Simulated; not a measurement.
# Ta2K2Sb2, PBE: a self-consistent calculation at fixed positions

Program: an electronic-structure code (development build), plane waves with its own PAW datasets. The cell is a known structure type with other elements put in, then strained and with its atoms displaced. It was generated, and needn't be a real material.

## Input

Lengths are in Å, energies in eV and positions fractional. Keys for the starting density, mixing and convergence are left out.

```yaml
crystal:
  lattice:
    - [4.947234, -0.015275, 0.009198]
    - [-0.015275, 4.882884, -0.028924]
    - [0.015678, -0.049301, 8.321731]
  atoms:
    - { symbol: Ta, position: [0.01232, 0.963298, 0.967861] }
    - { symbol: Ta, position: [0.446589, 0.488922, 9.7e-05] }
    - { symbol: K, position: [0.563068, 0.013222, 0.687096] }
    - { symbol: K, position: [0.019373, 0.478413, 0.375931] }
    - { symbol: Sb, position: [0.481971, 0.00825, 0.185113] }
    - { symbol: Sb, position: [0.034679, 0.498131, 0.82237] }
kpoints:
  mp_grid: { grid: [4, 4, 2], shift: [0.0, 0.0, 0.5] }
magnetization:
  spin_polarized: false
scf:
  occupations: { method: fermi_dirac }
  lower_state_search: "off"
hamiltonian:
  pseudopotentials: { kind: paw }
  xc: pbe
basis:
  ecutwfc: 420
```

## Result

- Free energy: -35906.6691 eV per cell, -5984.4449 eV per atom (its zero depends on the PAW datasets)
- Energy extrapolated to zero smearing: -35906.5709 eV per cell
- Valence electrons: 74
- k-points at the start of the run: 16
- Spin: not polarised

Electrons near each atom are the smooth valence density's integral over a sphere (radii in Å: Ta 1.40, K 1.40, Sb 1.40). The spheres may overlap, only waves up to 11 Å⁻¹ are summed, and the values aren't ionic charges.

| Atom | Electrons |
|---|---|
| Ta 1 | 11.03 |
| Ta 2 | 11.05 |
| K 3 | 7.88 |
| K 4 | 7.82 |
| Sb 5 | 13.16 |
| Sb 6 | 13.45 |

Long-wave Fourier components of the smooth valence density, as its integral over the cell times exp(-iG·r), in electrons:

| h k l | d, Å | Re | Im |
|---|---|---|---|
| 0 0 1 | 8.321 | 26.1 | 3.86 |
| 1 0 0 | 4.947 | 0.78 | -6.25 |
| 0 1 0 | 4.883 | -0.19 | -0.69 |
| 1 0 1 | 4.259 | -3.24 | 6.34 |
| 1 0 -1 | 4.245 | 0.13 | -17.7 |
| 0 1 -1 | 4.233 | 2.10 | 10.2 |
| 0 1 1 | 4.190 | 0.20 | -6.30 |
| 0 0 2 | 4.161 | -2.17 | 6.00 |
| 1 -1 0 | 3.486 | -15.9 | 3.51 |
| 1 1 0 | 3.464 | -16.0 | 8.13 |
| 1 -1 1 | 3.228 | 7.86 | -0.94 |
| 1 1 -1 | 3.205 | 15.9 | 2.45 |
| 1 -1 -1 | 3.203 | 14.7 | -2.09 |
| 1 1 1 | 3.192 | 6.28 | 4.69 |

This state isn't known to be the ground state.
